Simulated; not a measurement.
# Cu4Si4Ti4, PBE: a self-consistent calculation at fixed positions

Program: an electronic-structure code (development build), plane waves with its own PAW datasets. The cell is a known structure type with other elements put in, then strained and with its atoms displaced. It was generated, and needn't be a real material.

## Input

Lengths are in Å, energies in eV and positions fractional. Keys for the starting density, mixing and convergence are left out.

```yaml
crystal:
  lattice:
    - [6.325778, 0.020838, -0.00713]
    - [0.023783, 7.246886, 0.032843]
    - [-0.004255, 0.017176, 3.775988]
  atoms:
    - { symbol: Cu, position: [0.147599, 0.565809, 0.256696] }
    - { symbol: Cu, position: [0.855579, 0.43909, 0.748103] }
    - { symbol: Cu, position: [0.64292, 0.936432, 0.250398] }
    - { symbol: Cu, position: [0.367537, 0.067506, 0.745698] }
    - { symbol: Si, position: [0.765831, 0.626214, 0.256743] }
    - { symbol: Si, position: [0.239067, 0.375502, 0.743475] }
    - { symbol: Si, position: [0.26684, 0.875017, 0.259138] }
    - { symbol: Si, position: [0.741611, 0.126253, 0.746345] }
    - { symbol: Ti, position: [0.02263, 0.179247, 0.258631] }
    - { symbol: Ti, position: [0.984981, 0.818316, 0.756146] }
    - { symbol: Ti, position: [0.515158, 0.314606, 0.244476] }
    - { symbol: Ti, position: [0.481605, 0.6739, 0.746563] }
kpoints:
  mp_grid: { grid: [3, 3, 5], shift: [0.5, 0.5, 0.5] }
magnetization:
  spin_polarized: false
scf:
  occupations: { method: fermi_dirac }
  lower_state_search: "off"
hamiltonian:
  pseudopotentials: { kind: paw }
  xc: pbe
basis:
  ecutwfc: 420
```

## Result

- Free energy: -39049.0719 eV per cell, -3254.0893 eV per atom (its zero depends on the PAW datasets)
- Energy extrapolated to zero smearing: -39048.9359 eV per cell
- Valence electrons: 140
- k-points at the start of the run: 23
- Spin: not polarised

Electrons near each atom are the smooth valence density's integral over a sphere (radii in Å: Cu 1.40, Si 1.40, Ti 1.40). The spheres may overlap, only waves up to 11 Å⁻¹ are summed, and the values aren't ionic charges.

| Atom | Electrons |
|---|---|
| Cu 1 | 18.93 |
| Cu 2 | 18.91 |
| Cu 3 | 18.92 |
| Cu 4 | 18.93 |
| Si 5 | 3.67 |
| Si 6 | 3.69 |
| Si 7 | 3.66 |
| Si 8 | 3.67 |
| Ti 9 | 10.83 |
| Ti 10 | 10.84 |
| Ti 11 | 10.86 |
| Ti 12 | 10.83 |

Long-wave Fourier components of the smooth valence density, as its integral over the cell times exp(-iG·r), in electrons:

| h k l | d, Å | Re | Im |
|---|---|---|---|
| 0 1 0 | 7.247 | -0.30 | -0.16 |
| 1 0 0 | 6.326 | -1.44 | -0.17 |
| 1 1 0 | 4.781 | -23.4 | 1.95 |
| 1 -1 0 | 4.750 | -23.2 | -0.39 |
| 0 0 1 | 3.776 | -1.67 | 0.02 |
| 0 2 0 | 3.623 | 22.0 | -2.14 |
| 0 1 1 | 3.361 | -0.21 | -0.81 |
| 0 1 -1 | 3.336 | 0.72 | 1.19 |
| 1 0 -1 | 3.245 | 0.78 | 1.23 |
| 1 0 1 | 3.239 | -1.60 | 0.41 |
| 2 0 0 | 3.163 | 12.0 | 0.28 |
| 1 2 0 | 3.153 | -31.6 | 2.51 |
| 1 -2 0 | 3.135 | 30.5 | 0.30 |
| 1 1 1 | 2.969 | 36.9 | 0.34 |

This state isn't known to be the ground state.
